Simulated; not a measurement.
# Co2O4, PBE +U: a self-consistent calculation at fixed positions

Program: an electronic-structure code (development build), plane waves with its own PAW datasets. The cell is a known structure type with other elements put in, at an estimated volume. It was generated, and needn't be a real material.

## Input

Lengths are in Å, energies in eV and positions fractional. Keys for the starting density, mixing and convergence are left out.

```yaml
crystal:
  lattice:
    - [4.43004535, 0.0, 0.0]
    - [0.0, 4.43004535, 0.0]
    - [0.0, 0.0, 2.91209774]
  atoms:
    - { symbol: Co, position: [0.0, 0.0, 0.0], spin: 5.0 }
    - { symbol: Co, position: [0.5, 0.5, 0.5], spin: 5.0 }
    - { symbol: O, position: [0.304, 0.304, 0.0] }
    - { symbol: O, position: [0.696, 0.696, 0.0] }
    - { symbol: O, position: [0.804, 0.196, 0.5] }
    - { symbol: O, position: [0.196, 0.804, 0.5] }
kpoints:
  mp_grid: { grid: [4, 4, 6], shift: [0.0, 0.0, 0.5] }
magnetization:
  spin_polarized: true
scf:
  occupations: { method: fermi_dirac }
hamiltonian:
  pseudopotentials: { kind: paw }
  xc: pbe
  hubbard:
    projectors: all-electron-ortho-atomic
    sites: [{ species: Co, l: d, u_eff: 5.08 }]
basis:
  ecutwfc: 420
```

## Result

- Free energy: -12510.6837 eV per cell, -2085.1140 eV per atom (its zero depends on the PAW datasets)
- Energy extrapolated to zero smearing: -12510.6225 eV per cell
- Valence electrons: 58
- k-points at the start of the run: 48 (the crystal's symmetry wasn't imposed)
- Spin: collinear
- Total spin moment of the cell: about 2.1 μB

Electrons near each atom are the smooth valence density's integral over a sphere (radii in Å: Co 1.39, O 0.95). The spheres may overlap, only waves up to 11 Å⁻¹ are summed, and the values aren't ionic charges. The spin moments are the program's own, from other spheres that don't overlap.

| Atom | Electrons | Spin moment, μB |
|---|---|---|
| Co 1 | 17.68 | 1.61 |
| Co 2 | 17.68 | 1.61 |
| O 3 | 5.61 | -0.33 |
| O 4 | 5.61 | -0.33 |
| O 5 | 5.61 | -0.33 |
| O 6 | 5.61 | -0.33 |

Long-wave Fourier components of the smooth valence density, as the integral over the cell of the density times exp(-iG·r), in electrons:

| h k l | d, Å | Re | Im |
|---|---|---|---|
| 1 1 0 | 3.132 | 27.1 | 0.00 |
| 1 -1 0 | 3.132 | 27.1 | 0.00 |
| 0 1 1 | 2.433 | 16.9 | 0.00 |
| 0 1 -1 | 2.433 | 16.9 | 0.00 |
| 1 0 1 | 2.433 | 16.9 | 0.00 |
| 1 0 -1 | 2.433 | 16.9 | 0.00 |
| 0 2 0 | 2.215 | 10.2 | 0.00 |
| 2 0 0 | 2.215 | 10.2 | 0.00 |
| 1 1 1 | 2.133 | -11.5 | 0.00 |
| 1 1 -1 | 2.133 | -11.5 | 0.00 |
| 1 -1 1 | 2.133 | 11.5 | 0.00 |
| 1 -1 -1 | 2.133 | 11.5 | 0.00 |
| 1 2 0 | 1.981 | 6.99 | 0.00 |
| 1 -2 0 | 1.981 | -6.99 | 0.00 |

This state isn't known to be the ground state.
